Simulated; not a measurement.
# Ru4Yb4Se8, PBE: a self-consistent calculation at fixed positions

Program: an electronic-structure code (development build), plane waves with its own PAW datasets. The cell is a known structure type with other elements put in, then strained and with its atoms displaced. It was generated, and needn't be a real material.

## Input

Lengths are in Å, energies in eV and positions fractional. Keys for the starting density, mixing and convergence are left out.

```yaml
crystal:
  lattice:
    - [3.87399, -0.029725, -0.04366]
    - [-0.101499, 13.500129, 0.072374]
    - [-0.076039, 0.036914, 6.81628]
  atoms:
    - { symbol: Ru, position: [0.495136, 0.138834, 0.971876] }
    - { symbol: Ru, position: [0.498215, 0.860717, 0.461236] }
    - { symbol: Ru, position: [0.503222, 0.352119, 0.63234] }
    - { symbol: Ru, position: [0.508048, 0.653743, 0.134759] }
    - { symbol: Yb, position: [0.007377, 0.098235, 0.472734] }
    - { symbol: Yb, position: [0.002076, 0.895418, 0.967477] }
    - { symbol: Yb, position: [0.99138, 0.391313, 0.148816] }
    - { symbol: Yb, position: [0.004111, 0.608455, 0.644133] }
    - { symbol: Se, position: [0.523237, 0.469175, 0.863001] }
    - { symbol: Se, position: [0.503464, 0.531811, 0.350139] }
    - { symbol: Se, position: [0.994932, 0.223383, 0.847797] }
    - { symbol: Se, position: [0.997003, 0.776653, 0.352551] }
    - { symbol: Se, position: [0.496122, 0.262616, 0.354775] }
    - { symbol: Se, position: [0.499121, 0.736322, 0.861812] }
    - { symbol: Se, position: [0.510655, 0.010309, 0.195693] }
    - { symbol: Se, position: [0.500618, 0.987661, 0.689182] }
kpoints:
  mp_grid: { grid: [5, 2, 3], shift: [0.0, 0.0, 0.5] }
magnetization:
  spin_polarized: false
scf:
  occupations: { method: fermi_dirac }
  lower_state_search: "off"
hamiltonian:
  pseudopotentials: { kind: paw }
  xc: pbe
basis:
  ecutwfc: 420
```

## Result

- Free energy: -122455.0000 eV per cell, -7653.4375 eV per atom (its zero depends on the PAW datasets)
- Energy extrapolated to zero smearing: -122454.5647 eV per cell
- Valence electrons: 288
- k-points at the start of the run: 16
- Spin: not polarised

Electrons near each atom are the smooth valence density's integral over a sphere (radii in Å: Ru 1.40, Yb 1.40, Se 1.40). The spheres may overlap, only waves up to 11 Å⁻¹ are summed, and the values aren't ionic charges.

| Atom | Electrons |
|---|---|
| Ru 1 | 15.19 |
| Ru 2 | 15.25 |
| Ru 3 | 15.15 |
| Ru 4 | 15.34 |
| Yb 5 | 22.02 |
| Yb 6 | 22.00 |
| Yb 7 | 22.00 |
| Yb 8 | 21.99 |
| Se 9 | 15.30 |
| Se 10 | 15.35 |
| Se 11 | 15.17 |
| Se 12 | 15.24 |
| Se 13 | 15.29 |
| Se 14 | 15.42 |
| Se 15 | 15.32 |
| Se 16 | 15.30 |

Long-wave Fourier components of the smooth valence density, as its integral over the cell times exp(-iG·r), in electrons:

| h k l | d, Å | Re | Im |
|---|---|---|---|
| 0 1 0 | 13.498 | 6.24 | 1.36 |
| 0 0 1 | 6.815 | -0.09 | -1.87 |
| 0 2 0 | 6.749 | 7.02 | 0.87 |
| 0 1 1 | 6.109 | -3.01 | 0.46 |
| 0 1 -1 | 6.058 | 0.42 | -0.36 |
| 0 2 1 | 4.821 | 8.10 | 17.4 |
| 0 2 -1 | 4.770 | -12.0 | 17.2 |
| 0 3 0 | 4.500 | 4.79 | -1.42 |
| 1 0 0 | 3.873 | -22.1 | 3.01 |
| 0 3 1 | 3.773 | -20.8 | -5.49 |
| 1 -1 0 | 3.738 | 4.80 | -3.18 |
| 0 3 -1 | 3.737 | 15.0 | -4.68 |
| 1 1 0 | 3.708 | 5.58 | -3.00 |
| 0 0 2 | 3.407 | 5.53 | 18.9 |

This state isn't known to be the ground state.
